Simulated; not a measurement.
# AuC4O4, r2SCAN: a self-consistent calculation at fixed positions

Program: an electronic-structure code (development build), plane waves with its own PAW datasets. The system is an isolated atom, molecule or cluster in a periodic box.

## Input

Lengths are in Å, energies in eV and positions fractional. Keys for the starting density, mixing and convergence are left out.

```yaml
crystal:
  lattice:
    - [13.966881, 0.0, 0.0]
    - [0.0, 13.966881, 0.0]
    - [0.0, 0.0, 13.966881]
  atoms:
    - { symbol: Au, position: [0.5, 0.5, 0.5] }
    - { symbol: C, position: [0.587499947, 0.587499947, 0.587499947] }
    - { symbol: O, position: [0.635037604, 0.635037604, 0.635037604] }
    - { symbol: C, position: [0.587499947, 0.412500053, 0.412500053] }
    - { symbol: O, position: [0.635037604, 0.364962396, 0.364962396] }
    - { symbol: C, position: [0.412500053, 0.587499947, 0.412500053] }
    - { symbol: O, position: [0.364962396, 0.635037604, 0.364962396] }
    - { symbol: C, position: [0.412500053, 0.412500053, 0.587499947] }
    - { symbol: O, position: [0.364962396, 0.364962396, 0.635037604] }
kpoints:
  mp_grid: { grid: [1, 1, 1], shift: [0.0, 0.0, 0.0] }
magnetization:
  spin_polarized: false
scf:
  occupations: { method: fermi_dirac }
  lower_state_search: "off"
hamiltonian:
  pseudopotentials: { kind: paw }
  xc: r2scan
basis:
  ecutwfc: 500
```

## Result

- Free energy: -16434.7228 eV per cell, -1826.0803 eV per atom (its zero depends on the PAW datasets)
- Energy extrapolated to zero smearing: -16434.5805 eV per cell
- Valence electrons: 59
- k-points at the start of the run: 1
- Spin: not polarised

Electrons near each atom are the smooth valence density's integral over a sphere (radii in Å: Au 1.40, C 1.06, O 0.95). The spheres may overlap, only waves up to 11 Å⁻¹ are summed, and the values aren't ionic charges.

| Atom | Electrons |
|---|---|
| Au 1 | 18.08 |
| C 2 | 4.77 |
| O 3 | 5.98 |
| C 4 | 4.77 |
| O 5 | 5.98 |
| C 6 | 4.77 |
| O 7 | 5.98 |
| C 8 | 4.77 |
| O 9 | 5.98 |

Long-wave Fourier components of the smooth valence density, as its integral over the cell times exp(-iG·r), in electrons:

| h k l | d, Å | Re | Im |
|---|---|---|---|
| 0 0 1 | 13.967 | -47.3 | 0.00 |
| 0 1 0 | 13.967 | -47.3 | 0.00 |
| 1 0 0 | 13.967 | -47.3 | 0.00 |
| 0 1 1 | 9.876 | 39.1 | 0.00 |
| 0 1 -1 | 9.876 | 39.1 | 0.00 |
| 1 0 1 | 9.876 | 39.1 | 0.00 |
| 1 0 -1 | 9.876 | 39.1 | 0.00 |
| 1 1 0 | 9.876 | 39.1 | 0.00 |
| 1 -1 0 | 9.876 | 39.1 | 0.00 |
| 1 1 1 | 8.064 | -33.2 | -11.8 |
| 1 1 -1 | 8.064 | -33.2 | 11.8 |
| 1 -1 1 | 8.064 | -33.2 | 11.8 |
| 1 -1 -1 | 8.064 | -33.2 | -11.8 |
| 0 0 2 | 6.983 | 20.6 | 0.00 |

This state isn't known to be the ground state.
